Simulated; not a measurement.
# NiCa2N2, a composed functional +U: a self-consistent calculation at fixed positions

Program: an electronic-structure code (development build), plane waves with its own PAW datasets. The cell is a slab in vacuum. It was generated, and needn't be a real material.

## Input

Lengths are in Å, energies in eV and positions fractional. Keys for the starting density, mixing and convergence are left out.

```yaml
crystal:
  lattice:
    - [6.741365, 0.0, 0.0]
    - [1.007998, 3.443264, 0.0]
    - [0.0, 0.0, 19.94871585]
  atoms:
    - { symbol: Ni, position: [0.951702, 0.041929, 0.42609259] }
    - { symbol: Ca, position: [0.175495, 0.42346, 0.53430238] }
    - { symbol: Ca, position: [0.620117, 0.690995, 0.4722593] }
    - { symbol: "N", position: [0.553994, 0.218854, 0.57390741] }
    - { symbol: "N", position: [0.258586, 0.878892, 0.44822737] }
kpoints:
  mp_grid: { grid: [3, 5, 1], shift: [0.0, 0.0, 0.0] }
magnetization:
  spin_polarized: true
scf:
  occupations: { method: fermi_dirac }
hamiltonian:
  pseudopotentials: { kind: paw }
  xc: { exchange: r2scan, correlation: pbesol }
  hubbard:
    projectors: all-electron-ortho-atomic
    sites: [{ species: Ni, l: d, u_eff: 1.78 }]
efield:
  axis: 3
  dipole_correction: true
  amplitude: -0.194
basis:
  ecutwfc: 500
```

## Result

- Free energy: -10266.3148 eV per cell, -2053.2630 eV per atom (its zero depends on the PAW datasets)
- Energy extrapolated to zero smearing: -10266.2963 eV per cell
- Valence electrons: 48
- k-points at the start of the run: 8
- Spin: collinear
- Total spin moment of the cell: about 4.0 μB

Electrons near each atom are the smooth valence density's integral over a sphere (radii in Å: Ni 1.38, Ca 1.40, N 1.02). The spheres may overlap, only waves up to 11 Å⁻¹ are summed, and the values aren't ionic charges. The spin moments are the program's own, from other spheres that don't overlap.

| Atom | Electrons | Spin moment, μB |
|---|---|---|
| Ni 1 | 17.22 | 1.12 |
| Ca 2 | 8.41 | -0.01 |
| Ca 3 | 8.41 | 0.04 |
| N 4 | 4.37 | 1.36 |
| N 5 | 4.57 | 0.70 |

Eigenvalues of the Hubbard occupation matrices (spin up; spin down):

- Ni 1 3d: 0.96 0.98 0.99 0.99 1.00; 0.08 0.83 0.90 0.98 0.98

Long-wave Fourier components of the smooth valence density, as its integral over the cell times exp(-iG·r), in electrons:

| h k l | d, Å | Re | Im |
|---|---|---|---|
| 0 0 1 | 19.949 | -44.4 | -6.96 |
| 0 0 2 | 9.974 | 34.4 | 12.4 |
| 0 0 3 | 6.650 | -20.7 | -15.1 |
| 1 0 0 | 6.470 | 8.70 | 0.14 |
| 1 0 1 | 6.154 | -5.13 | -7.13 |
| 1 0 -1 | 6.154 | -9.98 | 7.55 |
| 1 0 2 | 5.428 | -0.11 | 11.4 |
| 1 0 -2 | 5.428 | 8.88 | -13.7 |
| 0 0 4 | 4.987 | 6.45 | 14.8 |
| 1 0 3 | 4.637 | 5.99 | -11.9 |
| 1 0 -3 | 4.637 | -5.93 | 16.5 |
| 0 0 5 | 3.990 | 5.46 | -11.6 |
| 1 0 4 | 3.950 | -11.3 | 8.77 |
| 1 0 -4 | 3.950 | 2.05 | -15.1 |

This state isn't known to be the ground state.
